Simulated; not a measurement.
# Tm2Ti2S2F5, r2SCAN: a self-consistent calculation at fixed positions

Program: an electronic-structure code (development build), plane waves with its own PAW datasets. The cell is a known structure type with other elements put in, then strained and with its atoms displaced. It was generated, and needn't be a real material.

## Input

Lengths are in Å, energies in eV and positions fractional. Keys for the starting density, mixing and convergence are left out.

```yaml
crystal:
  lattice:
    - [-0.058263, 3.755044, 0.136925]
    - [4.09175, -0.058263, 0.119176]
    - [1.658528, 1.436828, -11.534668]
  atoms:
    - { symbol: Tm, position: [0.340562, 0.344673, 0.330465] }
    - { symbol: Tm, position: [0.663279, 0.660317, 0.67232] }
    - { symbol: Ti, position: [0.072542, 0.07669, 0.845882] }
    - { symbol: Ti, position: [0.92362, 0.921631, 0.154321] }
    - { symbol: S, position: [0.195487, 0.198753, 0.588613] }
    - { symbol: S, position: [0.790427, 0.793449, 0.405821] }
    - { symbol: F, position: [0.582786, 0.111135, 0.801342] }
    - { symbol: F, position: [0.101575, 0.595764, 0.804701] }
    - { symbol: F, position: [0.394241, 0.903705, 0.195605] }
    - { symbol: F, position: [0.891136, 0.411245, 0.195285] }
    - { symbol: F, position: [0.996503, 0.00718, 0.003073] }
kpoints:
  mp_grid: { grid: [5, 5, 2], shift: [0.5, 0.0, 0.0] }
magnetization:
  spin_polarized: false
scf:
  occupations: { method: fermi_dirac, width: 0.0295 }
  lower_state_search: standard
hamiltonian:
  pseudopotentials: { kind: paw }
  xc: r2scan
basis:
  ecutwfc: 500
```

## Result

- Free energy: -36727.1013 eV per cell, -3338.8274 eV per atom (its zero depends on the PAW datasets)
- Energy extrapolated to zero smearing: -36727.0354 eV per cell
- Valence electrons: 117
- k-points at the start of the run: 26
- Spin: not polarised

Electrons near each atom are the smooth valence density's integral over a sphere (radii in Å: Tm 1.40, Ti 1.40, S 1.32, F 0.96). The spheres may overlap, only waves up to 11 Å⁻¹ are summed, and the values aren't ionic charges.

| Atom | Electrons |
|---|---|
| Tm 1 | 20.84 |
| Tm 2 | 20.83 |
| Ti 3 | 11.61 |
| Ti 4 | 11.84 |
| S 5 | 5.36 |
| S 6 | 5.38 |
| F 7 | 6.83 |
| F 8 | 6.78 |
| F 9 | 6.83 |
| F 10 | 6.78 |
| F 11 | 6.88 |

Long-wave Fourier components of the smooth valence density, as its integral over the cell times exp(-iG·r), in electrons:

| h k l | d, Å | Re | Im |
|---|---|---|---|
| 0 0 1 | 11.624 | -1.98 | -0.08 |
| 0 0 2 | 5.812 | -39.2 | 0.09 |
| 0 1 0 | 4.066 | 3.55 | -0.06 |
| 0 1 1 | 3.981 | 6.93 | 0.03 |
| 0 0 3 | 3.875 | 5.80 | -1.47 |
| 1 0 0 | 3.742 | 4.24 | 0.14 |
| 0 1 -1 | 3.708 | 36.2 | -0.29 |
| 1 0 1 | 3.657 | 5.95 | 0.12 |
| 0 1 2 | 3.525 | 37.4 | -1.93 |
| 1 0 -1 | 3.474 | 36.2 | 0.11 |
| 1 0 2 | 3.280 | 36.7 | -1.19 |
| 0 1 -2 | 3.167 | -13.1 | 0.29 |
| 1 0 -2 | 3.027 | -13.5 | 0.49 |
| 0 1 3 | 2.979 | -15.2 | 0.41 |

This state isn't known to be the ground state.
